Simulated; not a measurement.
# ThS, LDA: a self-consistent calculation at fixed positions

Program: an electronic-structure code (development build), plane waves with its own PAW datasets. The cell is a known structure type with other elements put in, at an estimated volume. It was generated, and needn't be a real material.

## Input

Lengths are in Å, energies in eV and positions fractional. Keys for the starting density, mixing and convergence are left out.

```yaml
crystal:
  lattice:
    - [0.0, 2.820594, 2.820594]
    - [2.820594, 0.0, 2.820594]
    - [2.820594, 2.820594, 0.0]
  atoms:
    - { symbol: Th, position: [0.0, 0.0, 0.0] }
    - { symbol: S, position: [0.5, 0.5, 0.5] }
kpoints:
  mp_grid: { grid: [6, 6, 6], shift: [0.0, 0.0, 0.0] }
magnetization:
  spin_polarized: false
scf:
  occupations: { method: fermi_dirac }
  lower_state_search: "off"
hamiltonian:
  pseudopotentials: { kind: paw }
  xc: lda
basis:
  ecutwfc: 420
```

## Result

- Free energy: -13745.8844 eV per cell, -6872.9422 eV per atom (its zero depends on the PAW datasets)
- Energy extrapolated to zero smearing: -13745.8504 eV per cell
- Valence electrons: 18
- k-points at the start of the run: 16
- Spin: not polarised

Electrons near each atom are the smooth valence density's integral over a sphere (radii in Å: Th 1.40, S 1.32). The spheres may overlap, only waves up to 11 Å⁻¹ are summed, and the values aren't ionic charges.

| Atom | Electrons |
|---|---|
| Th 1 | 8.68 |
| S 2 | 5.62 |

Long-wave Fourier components of the smooth valence density, as its integral over the cell times exp(-iG·r), in electrons:

| h k l | d, Å | Re | Im |
|---|---|---|---|
| 0 0 1 | 3.257 | 1.50 | 0.00 |
| 0 1 0 | 3.257 | 1.50 | 0.00 |
| 1 0 0 | 3.257 | 1.50 | 0.00 |
| 1 1 1 | 3.257 | 1.50 | 0.00 |
| 0 1 1 | 2.821 | 5.68 | 0.00 |
| 1 0 1 | 2.821 | 5.68 | 0.00 |
| 1 1 0 | 2.821 | 5.68 | 0.00 |
| 0 1 -1 | 1.994 | 1.86 | 0.00 |
| 1 0 -1 | 1.994 | 1.86 | 0.00 |
| 1 1 2 | 1.994 | 1.86 | 0.00 |
| 1 2 1 | 1.994 | 1.86 | 0.00 |
| 1 -1 0 | 1.994 | 1.86 | 0.00 |
| 2 1 1 | 1.994 | 1.86 | 0.00 |
| 0 1 2 | 1.701 | 0.03 | 0.00 |

This state isn't known to be the ground state.
